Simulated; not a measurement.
# Sm2Cu2, a composed functional: a self-consistent calculation at fixed positions

Program: an electronic-structure code (development build), plane waves with its own PAW datasets. The cell is a slab in vacuum. It was generated, and needn't be a real material.

## Input

Lengths are in Å, energies in eV and positions fractional. Keys for the starting density, mixing and convergence are left out.

```yaml
crystal:
  lattice:
    - [3.587255, 0.0, 0.0]
    - [-0.004509, 3.575343, 0.0]
    - [0.0, 0.0, 22.27668189]
  atoms:
    - { symbol: Sm, position: [0.489512, 0.528638, 0.38156491] }
    - { symbol: Sm, position: [0.540482, 0.530718, 0.53837926] }
    - { symbol: Cu, position: [0.039418, 0.01502, 0.47710236] }
    - { symbol: Cu, position: [0.036528, 0.044297, 0.6184351] }
kpoints:
  mp_grid: { grid: [5, 5, 1], shift: [0.0, 0.0, 0.0] }
magnetization:
  spin_polarized: false
scf:
  occupations: { method: fermi_dirac }
  lower_state_search: "off"
hamiltonian:
  pseudopotentials: { kind: paw }
  xc: { exchange: pbe, correlation: pbe }
efield:
  axis: 3
  dipole_correction: true
basis:
  ecutwfc: 420
```

## Result

- Free energy: -29728.9672 eV per cell, -7432.2418 eV per atom (its zero depends on the PAW datasets)
- Energy extrapolated to zero smearing: -29728.1243 eV per cell
- Valence electrons: 70
- k-points at the start of the run: 13
- Spin: not polarised

Electrons near each atom are the smooth valence density's integral over a sphere (radii in Å: Sm 1.40, Cu 1.40). The spheres may overlap, only waves up to 11 Å⁻¹ are summed, and the values aren't ionic charges.

| Atom | Electrons |
|---|---|
| Sm 1 | 13.68 |
| Sm 2 | 13.75 |
| Cu 3 | 18.46 |
| Cu 4 | 18.16 |

Long-wave Fourier components of the smooth valence density, as its integral over the cell times exp(-iG·r), in electrons:

| h k l | d, Å | Re | Im |
|---|---|---|---|
| 0 0 1 | 22.277 | -59.5 | 3.19 |
| 0 0 2 | 11.138 | 34.0 | -5.19 |
| 0 0 3 | 7.426 | -7.35 | 4.84 |
| 0 0 4 | 5.569 | -7.88 | -1.78 |
| 0 0 5 | 4.455 | 7.06 | -2.87 |
| 0 0 6 | 3.713 | 5.03 | 6.98 |
| 1 0 0 | 3.587 | 10.7 | -5.52 |
| 0 1 0 | 3.575 | 10.9 | -2.05 |
| 1 0 1 | 3.542 | -8.66 | 16.9 |
| 1 0 -1 | 3.542 | -10.3 | -7.99 |
| 0 1 1 | 3.530 | -6.30 | 13.5 |
| 0 1 -1 | 3.530 | -13.1 | -10.7 |
| 1 0 2 | 3.414 | 5.75 | -17.7 |
| 1 0 -2 | 3.414 | 7.05 | 14.1 |

This state isn't known to be the ground state.
